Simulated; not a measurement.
# Bi4Th2, PBEsol with spin-orbit coupling: a self-consistent calculation at fixed positions

Program: an electronic-structure code (development build), plane waves with its own PAW datasets. The cell is strained, with displaced atoms. It was generated, and needn't be a real material.

## Input

Lengths are in Å, energies in eV and positions fractional. Keys for the starting density, mixing and convergence are left out.

```yaml
crystal:
  lattice:
    - [4.430303, -0.130462, -0.035193]
    - [-0.130462, 4.231748, 0.050142]
    - [-0.072847, 0.103789, 9.437474]
  atoms:
    - { symbol: Bi, position: [0.015443, 0.993812, 0.014223] }
    - { symbol: Bi, position: [0.477087, 0.518642, 0.012692] }
    - { symbol: Bi, position: [0.452563, 0.004565, 0.633285] }
    - { symbol: Bi, position: [0.932789, 0.48488, 0.338477] }
    - { symbol: Th, position: [0.542582, 0.954953, 0.271354] }
    - { symbol: Th, position: [0.015419, 0.500524, 0.690697] }
kpoints:
  mp_grid: { grid: [4, 4, 2], shift: [0.5, 0.5, 0.5] }
magnetization:
  noncollinear: true
  spin_orbit: true
scf:
  occupations: { method: fermi_dirac }
hamiltonian:
  pseudopotentials: { kind: paw_fr }
  xc: pbesol
basis:
  ecutwfc: 420
```

## Result

- Free energy: -75387.9045 eV per cell, -12564.6507 eV per atom (its zero depends on the PAW datasets)
- Energy extrapolated to zero smearing: -75387.8618 eV per cell
- Valence electrons: 84
- k-points at the start of the run: 16
- Spin: spinor wavefunctions, with every site's spin moment under 0.01 μB

Electrons near each atom are the smooth valence density's integral over a sphere (radii in Å: Bi 1.40, Th 1.40). The spheres may overlap, only waves up to 11 Å⁻¹ are summed, and the values aren't ionic charges.

| Atom | Electrons |
|---|---|
| Bi 1 | 13.05 |
| Bi 2 | 13.07 |
| Bi 3 | 13.21 |
| Bi 4 | 13.29 |
| Th 5 | 8.72 |
| Th 6 | 8.56 |

Long-wave Fourier components of the smooth valence density, as the integral over the cell of the density times exp(-iG·r), in electrons:

| h k l | d, Å | Re | Im |
|---|---|---|---|
| 0 0 1 | 9.435 | 5.77 | -4.49 |
| 0 0 2 | 4.717 | 3.62 | -7.92 |
| 1 0 0 | 4.424 | -0.28 | -0.17 |
| 0 1 0 | 4.225 | -0.07 | 2.19 |
| 1 0 -1 | 4.028 | -7.67 | 1.33 |
| 1 0 1 | 3.983 | 8.04 | -6.64 |
| 0 1 1 | 3.889 | 1.15 | 6.96 |
| 0 1 -1 | 3.825 | -1.13 | -2.97 |
| 1 0 -2 | 3.251 | 5.02 | -15.2 |
| 1 0 2 | 3.204 | -8.27 | 6.82 |
| 0 1 2 | 3.183 | 2.43 | -11.7 |
| 1 -1 0 | 3.151 | -7.14 | -1.74 |
| 0 0 3 | 3.145 | 36.5 | 2.05 |
| 0 1 -2 | 3.113 | 1.57 | 12.5 |

This state isn't known to be the ground state.
